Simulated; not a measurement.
# O2GeY2, PBE: a self-consistent calculation at fixed positions

Program: an electronic-structure code (development build), plane waves with its own PAW datasets. The cell is a known structure type with other elements put in, at an estimated volume. It was generated, and needn't be a real material.

## Input

Lengths are in Å, energies in eV and positions fractional. Keys for the starting density, mixing and convergence are left out.

```yaml
crystal:
  lattice:
    - [0.0, 3.704881, 0.0]
    - [3.704881, 0.0, 0.0]
    - [1.85244, 1.85244, -5.85936]
  atoms:
    - { symbol: O, position: [0.25, 0.75, 0.5] }
    - { symbol: O, position: [0.75, 0.25, 0.5] }
    - { symbol: Ge, position: [0.0, 0.0, 0.0] }
    - { symbol: "Y", position: [0.33933, 0.33933, 0.32134] }
    - { symbol: "Y", position: [0.66067, 0.66067, 0.67866] }
kpoints:
  mp_grid: { grid: [5, 5, 3], shift: [0.0, 0.0, 0.0] }
magnetization:
  spin_polarized: false
scf:
  occupations: { method: fermi_dirac }
  lower_state_search: "off"
hamiltonian:
  pseudopotentials: { kind: paw }
  xc: pbe
basis:
  ecutwfc: 420
```

## Result

- Free energy: -13133.6794 eV per cell, -2626.7359 eV per atom (its zero depends on the PAW datasets)
- Energy extrapolated to zero smearing: -13133.6188 eV per cell
- Valence electrons: 48
- k-points at the start of the run: 24
- Spin: not polarised

Electrons near each atom are the smooth valence density's integral over a sphere (radii in Å: O 0.95, Ge 1.40, Y 1.40). The spheres may overlap, only waves up to 11 Å⁻¹ are summed, and the values aren't ionic charges.

| Atom | Electrons |
|---|---|
| O 1 | 5.85 |
| O 2 | 5.85 |
| Ge 3 | 12.86 |
| Y 4 | 9.33 |
| Y 5 | 9.33 |

Long-wave Fourier components of the smooth valence density, as its integral over the cell times exp(-iG·r), in electrons:

| h k l | d, Å | Re | Im |
|---|---|---|---|
| 0 0 1 | 5.859 | -6.31 | 0.00 |
| 0 1 0 | 3.533 | 3.92 | 0.00 |
| 0 1 1 | 3.533 | 3.92 | 0.00 |
| 1 0 0 | 3.533 | 3.92 | 0.00 |
| 1 0 1 | 3.533 | 3.92 | 0.00 |
| 0 0 2 | 2.930 | 12.1 | 0.00 |
| 0 1 2 | 2.688 | 18.3 | 0.00 |
| 0 1 -1 | 2.688 | 18.3 | 0.00 |
| 1 0 2 | 2.688 | 18.3 | 0.00 |
| 1 0 -1 | 2.688 | 18.3 | 0.00 |
| 1 1 1 | 2.620 | 9.53 | 0.00 |
| 1 -1 0 | 2.620 | 9.53 | 0.00 |
| 1 1 0 | 2.392 | 12.5 | 0.00 |
| 1 1 2 | 2.392 | 12.5 | 0.00 |

This state isn't known to be the ground state.
